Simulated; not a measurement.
# Mn2ErSi2, PBE: a self-consistent calculation at fixed positions

Program: an electronic-structure code (development build), plane waves with its own PAW datasets. The cell is a known structure type with other elements put in, at an estimated volume. It was generated, and needn't be a real material.

## Input

Lengths are in Å, energies in eV and positions fractional. Keys for the starting density, mixing and convergence are left out.

```yaml
crystal:
  lattice:
    - [0.0, 3.871799, 0.0]
    - [3.871799, 0.0, 0.0]
    - [1.9359, 1.9359, -5.161081]
  atoms:
    - { symbol: Mn, position: [0.75, 0.25, 0.5] }
    - { symbol: Mn, position: [0.25, 0.75, 0.5] }
    - { symbol: Er, position: [0.0, 0.0, 0.0] }
    - { symbol: Si, position: [0.375, 0.375, 0.25] }
    - { symbol: Si, position: [0.625, 0.625, 0.75] }
kpoints:
  mp_grid: { grid: [5, 5, 4], shift: [0.5, 0.5, 0.5] }
magnetization:
  spin_polarized: false
scf:
  occupations: { method: methfessel_paxton, width: 0.0303 }
  lower_state_search: "off"
hamiltonian:
  pseudopotentials: { kind: paw }
  xc: pbe
basis:
  ecutwfc: 420
```

## Result

- Free energy: -21157.2068 eV per cell, -4231.4414 eV per atom (its zero depends on the PAW datasets)
- Energy extrapolated to zero smearing: -21157.2071 eV per cell
- Valence electrons: 60
- k-points at the start of the run: 30
- Spin: not polarised

Electrons near each atom are the smooth valence density's integral over a sphere (radii in Å: Mn 1.40, Er 1.40, Si 1.40). The spheres may overlap, only waves up to 11 Å⁻¹ are summed, and the values aren't ionic charges.

| Atom | Electrons |
|---|---|
| Mn 1 | 14.95 |
| Mn 2 | 14.95 |
| Er 3 | 20.05 |
| Si 4 | 3.86 |
| Si 5 | 3.86 |

Long-wave Fourier components of the smooth valence density, as its integral over the cell times exp(-iG·r), in electrons:

| h k l | d, Å | Re | Im |
|---|---|---|---|
| 0 0 1 | 5.161 | -7.63 | 0.00 |
| 0 1 0 | 3.625 | 13.8 | 0.00 |
| 1 0 0 | 3.625 | 13.8 | 0.00 |
| 0 1 1 | 3.625 | 13.8 | 0.00 |
| 1 0 1 | 3.625 | 13.8 | 0.00 |
| 1 1 1 | 2.738 | -4.32 | 0.00 |
| 1 -1 0 | 2.738 | -4.33 | 0.00 |
| 0 0 2 | 2.580 | 30.4 | 0.00 |
| 0 1 2 | 2.572 | 13.9 | 0.00 |
| 0 1 -1 | 2.572 | 14.0 | 0.00 |
| 1 0 2 | 2.572 | 13.9 | 0.00 |
| 1 0 -1 | 2.572 | 14.0 | 0.00 |
| 1 1 0 | 2.419 | 30.1 | 0.00 |
| 1 1 2 | 2.419 | 30.1 | 0.00 |

This state isn't known to be the ground state.
